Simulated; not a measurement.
# Pd2B2Nd, PBE: a self-consistent calculation at fixed positions

Program: an electronic-structure code (development build), plane waves with its own PAW datasets. The cell is disordered. It was generated, and needn't be a real material.

## Input

Lengths are in Å, energies in eV and positions fractional. Keys for the starting density, mixing and convergence are left out.

```yaml
crystal:
  lattice:
    - [4.179788, 0.9198, 0.172546]
    - [-0.015952, 4.561704, -0.979934]
    - [0.756803, -0.227541, 4.444087]
  atoms:
    - { symbol: Pd, position: [0.617358, 0.145065, 0.472452] }
    - { symbol: Pd, position: [0.553739, 0.871408, 0.930803] }
    - { symbol: B, position: [0.07609, 0.726629, 0.656222] }
    - { symbol: B, position: [0.519598, 0.651663, 0.442326] }
    - { symbol: Nd, position: [0.981749, 0.316168, 0.946557] }
kpoints:
  mp_grid: { grid: [5, 4, 4], shift: [0.5, 0.0, 0.5] }
magnetization:
  spin_polarized: false
scf:
  occupations: { method: fermi_dirac }
  lower_state_search: "off"
hamiltonian:
  pseudopotentials: { kind: paw }
  xc: pbe
basis:
  ecutwfc: 420
```

## Result

- Free energy: -21585.9014 eV per cell, -4317.1803 eV per atom (its zero depends on the PAW datasets)
- Energy extrapolated to zero smearing: -21585.6284 eV per cell
- Valence electrons: 56
- k-points at the start of the run: 40
- Spin: not polarised

Electrons near each atom are the smooth valence density's integral over a sphere (radii in Å: Pd 1.40, B 1.15, Nd 1.40). The spheres may overlap, only waves up to 11 Å⁻¹ are summed, and the values aren't ionic charges.

| Atom | Electrons |
|---|---|
| Pd 1 | 17.37 |
| Pd 2 | 17.50 |
| B 3 | 2.56 |
| B 4 | 2.64 |
| Nd 5 | 11.66 |

Long-wave Fourier components of the smooth valence density, as its integral over the cell times exp(-iG·r), in electrons:

| h k l | d, Å | Re | Im |
|---|---|---|---|
| 0 1 0 | 4.353 | 13.6 | -5.85 |
| 0 0 1 | 4.216 | 4.51 | 7.51 |
| 1 0 0 | 4.058 | -15.0 | 14.5 |
| 0 1 -1 | 3.636 | 2.64 | 8.23 |
| 1 1 0 | 3.451 | -11.3 | -0.21 |
| 1 0 1 | 3.391 | 6.32 | -2.67 |
| 1 -1 1 | 2.713 | -1.69 | 13.2 |
| 1 1 -1 | 2.703 | -16.1 | -14.9 |
| 0 1 1 | 2.650 | -4.64 | 10.2 |
| 1 -1 0 | 2.644 | -17.2 | 12.2 |
| 1 1 1 | 2.639 | -7.10 | -23.6 |
| 1 0 -1 | 2.608 | 4.18 | -3.02 |
| 0 2 -1 | 2.233 | 5.79 | 20.6 |
| 0 1 -2 | 2.177 | 7.12 | -10.0 |

This state isn't known to be the ground state.
